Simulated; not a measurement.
# Am2Sb2, r2SCAN: a self-consistent calculation at fixed positions

Program: an electronic-structure code (development build), plane waves with its own PAW datasets. The cell matches entry 1008975 of the Crystallography Open Database, at 1.022 times its volume per atom.

## Input

Lengths are in Å, energies in eV and positions fractional. Keys for the starting density, mixing and convergence are left out.

```yaml
crystal:
  lattice:
    - [3.142439, 6.284878, 3.142439]
    - [3.142439, 0.0, 3.142439]
    - [-3.142439, 0.0, 3.142439]
  atoms:
    - { symbol: Am, position: [0.0, 0.0, 0.0], spin: 6.0 }
    - { symbol: Am, position: [0.5, 0.0, 0.5], spin: 6.0 }
    - { symbol: Sb, position: [0.0, 0.5, 0.5] }
    - { symbol: Sb, position: [0.5, 0.5, 0.0] }
kpoints:
  mp_grid: { grid: [3, 5, 4], shift: [0.0, 0.0, 0.0] }
magnetization:
  spin_polarized: true
scf:
  occupations: { method: tetrahedron }
hamiltonian:
  pseudopotentials: { kind: paw }
  xc: r2scan
basis:
  ecutwfc: 500
```

## Result

- Free energy: -44244.2056 eV per cell, -11061.0514 eV per atom (its zero depends on the PAW datasets)
- Valence electrons: 64
- k-points at the start of the run: 24
- Spin: collinear
- Total spin moment of the cell: about 12.1 μB

Electrons near each atom are the smooth valence density's integral over a sphere (radii in Å: Am 1.40, Sb 1.40). The spheres may overlap, only waves up to 11 Å⁻¹ are summed, and the values aren't ionic charges. The spin moments are the program's own, from other spheres that don't overlap.

| Atom | Electrons | Spin moment, μB |
|---|---|---|
| Am 1 | 14.37 | 6.20 |
| Am 2 | 14.37 | 6.20 |
| Sb 3 | 13.33 | -0.28 |
| Sb 4 | 13.33 | -0.28 |

Long-wave Fourier components of the smooth valence density, as the integral over the cell of the density times exp(-iG·r), in electrons:

| h k l | d, Å | Re | Im |
|---|---|---|---|
| 0 1 0 | 3.629 | 0.11 | 0.00 |
| 1 0 1 | 3.629 | 0.10 | 0.00 |
| 1 0 -1 | 3.629 | 0.10 | 0.00 |
| 2 1 0 | 3.629 | 0.11 | 0.00 |
| 1 1 1 | 3.142 | 36.7 | 0.00 |
| 1 1 -1 | 3.142 | 36.7 | 0.00 |
| 2 0 0 | 3.142 | 36.7 | 0.00 |
| 0 0 2 | 2.222 | 24.6 | 0.00 |
| 1 -1 1 | 2.222 | 24.6 | 0.00 |
| 1 -1 -1 | 2.222 | 24.6 | 0.00 |
| 2 2 0 | 2.222 | 24.6 | 0.00 |
| 3 1 1 | 2.222 | 24.6 | 0.00 |
| 3 1 -1 | 2.222 | 24.6 | 0.00 |
| 2 -1 0 | 1.895 | -2.34 | 0.00 |

This state isn't known to be the ground state. An open f shell has many self-consistent states, and a run often ends in a higher one.
